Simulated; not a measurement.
# Ti2Ga2Te2, RPBE: a self-consistent calculation at fixed positions

Program: an electronic-structure code (development build), plane waves with its own PAW datasets. The cell is a known structure type with other elements put in, at an estimated volume. It was generated, and needn't be a real material.

## Input

Lengths are in Å, energies in eV and positions fractional. Keys for the starting density, mixing and convergence are left out.

```yaml
crystal:
  lattice:
    - [0.0, 5.129074, 0.0]
    - [3.4913, 0.0, 0.0]
    - [1.74565, 2.564537, -6.250726]
  atoms:
    - { symbol: Ti, position: [0.11847, 0.61847, 0.76306] }
    - { symbol: Ti, position: [0.88153, 0.38153, 0.23694] }
    - { symbol: Ga, position: [0.25672, 0.0, 0.0] }
    - { symbol: Ga, position: [0.74328, 0.0, 0.0] }
    - { symbol: Te, position: [0.29073, 0.29073, 0.41854] }
    - { symbol: Te, position: [0.70927, 0.70927, 0.58146] }
kpoints:
  mp_grid: { grid: [4, 5, 3], shift: [0.0, 0.5, 0.0] }
magnetization:
  spin_polarized: false
scf:
  occupations: { method: fermi_dirac }
  lower_state_search: "off"
hamiltonian:
  pseudopotentials: { kind: paw }
  xc: rpbe
basis:
  ecutwfc: 420
```

## Result

- Free energy: -26563.8513 eV per cell, -4427.3086 eV per atom (its zero depends on the PAW datasets)
- Energy extrapolated to zero smearing: -26563.7625 eV per cell
- Valence electrons: 82
- k-points at the start of the run: 31
- Spin: not polarised

Electrons near each atom are the smooth valence density's integral over a sphere (radii in Å: Ti 1.40, Ga 1.40, Te 1.40). The spheres may overlap, only waves up to 11 Å⁻¹ are summed, and the values aren't ionic charges.

| Atom | Electrons |
|---|---|
| Ti 1 | 11.11 |
| Ti 2 | 11.11 |
| Ga 3 | 12.22 |
| Ga 4 | 12.22 |
| Te 5 | 14.22 |
| Te 6 | 14.22 |

Long-wave Fourier components of the smooth valence density, as its integral over the cell times exp(-iG·r), in electrons:

| h k l | d, Å | Re | Im |
|---|---|---|---|
| 0 0 1 | 6.251 | 1.09 | 0.00 |
| 1 0 0 | 4.745 | 6.85 | 0.00 |
| 1 0 1 | 4.745 | 6.85 | 0.00 |
| 0 1 0 | 3.363 | 2.26 | 0.00 |
| 0 1 1 | 3.363 | 2.26 | 0.00 |
| 1 0 2 | 3.234 | 3.61 | 0.00 |
| 1 0 -1 | 3.234 | 3.61 | 0.00 |
| 0 0 2 | 3.125 | 13.9 | 0.00 |
| 1 1 1 | 2.886 | 3.24 | 0.00 |
| 1 -1 0 | 2.886 | 3.24 | 0.00 |
| 0 1 2 | 2.676 | 36.7 | 0.00 |
| 0 1 -1 | 2.676 | 36.7 | 0.00 |
| 1 1 0 | 2.620 | -16.2 | 0.00 |
| 1 1 2 | 2.620 | -16.2 | 0.00 |

This state isn't known to be the ground state.
